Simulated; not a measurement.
# Pb2Ti2O6, PBE +U: a self-consistent calculation at fixed positions

Program: an electronic-structure code (development build), plane waves with its own PAW datasets. The cell matches entry 2107527 of the Crystallography Open Database, at 1.019 times its volume per atom.

## Input

Lengths are in Å, energies in eV and positions fractional. Keys for the starting density, mixing and convergence are left out.

```yaml
crystal:
  lattice:
    - [3.97279108, 3.97279108, 0.0]
    - [3.97279108, -3.97279108, 0.0]
    - [0.0, 0.0, 4.05219859]
  atoms:
    - { symbol: Pb, position: [0.0, 0.0, 0.0] }
    - { symbol: Pb, position: [0.5, 0.5, 0.0] }
    - { symbol: Ti, position: [0.0, 0.5, 0.523] }
    - { symbol: Ti, position: [0.5, 0.0, 0.523] }
    - { symbol: O, position: [0.0, 0.5, 0.066] }
    - { symbol: O, position: [0.5, 0.0, 0.066] }
    - { symbol: O, position: [0.25, 0.25, 0.567] }
    - { symbol: O, position: [0.75, 0.75, 0.567] }
    - { symbol: O, position: [0.25, 0.75, 0.567] }
    - { symbol: O, position: [0.75, 0.25, 0.567] }
kpoints:
  mp_grid: { grid: [3, 3, 5], shift: [0.0, 0.0, 0.5] }
magnetization:
  spin_polarized: true
scf:
  occupations: { method: fermi_dirac }
hamiltonian:
  pseudopotentials: { kind: paw }
  xc: pbe
  hubbard:
    projectors: all-electron-ortho-atomic
    sites: [{ species: Ti, l: d, u_eff: 1.59 }]
basis:
  ecutwfc: 420
```

## Result

- Free energy: -32222.0534 eV per cell, -3222.2053 eV per atom (its zero depends on the PAW datasets)
- Energy extrapolated to zero smearing: -32222.0534 eV per cell
- Valence electrons: 88
- k-points at the start of the run: 9
- Spin: collinear, with every site's spin moment under 0.01 μB

Electrons near each atom are the smooth valence density's integral over a sphere (radii in Å: Pb 1.40, Ti 1.40, O 0.95). The spheres may overlap, only waves up to 11 Å⁻¹ are summed, and the values aren't ionic charges.

| Atom | Electrons |
|---|---|
| Pb 1 | 11.78 |
| Pb 2 | 11.78 |
| Ti 3 | 11.74 |
| Ti 4 | 11.74 |
| O 5 | 5.68 |
| O 6 | 5.68 |
| O 7 | 5.69 |
| O 8 | 5.69 |
| O 9 | 5.69 |
| O 10 | 5.69 |

Long-wave Fourier components of the smooth valence density, as its integral over the cell times exp(-iG·r), in electrons:

| h k l | d, Å | Re | Im |
|---|---|---|---|
| 0 0 1 | 4.052 | -7.58 | 6.70 |
| 1 1 0 | 3.973 | -8.65 | 0.00 |
| 1 -1 0 | 3.973 | -8.65 | 0.00 |
| 1 1 1 | 2.837 | 19.6 | 1.55 |
| 1 1 -1 | 2.837 | 19.6 | -1.55 |
| 1 -1 1 | 2.837 | 19.6 | 1.55 |
| 1 -1 -1 | 2.837 | 19.6 | -1.55 |
| 2 0 0 | 2.809 | 18.7 | 0.00 |
| 0 2 0 | 2.809 | 18.7 | 0.00 |
| 0 2 1 | 2.309 | 19.5 | -7.29 |
| 0 2 -1 | 2.309 | 19.5 | 7.29 |
| 2 0 1 | 2.309 | 19.5 | -7.29 |
| 2 0 -1 | 2.309 | 19.5 | 7.29 |
| 0 0 2 | 2.026 | 30.4 | -16.6 |

This state isn't known to be the ground state.
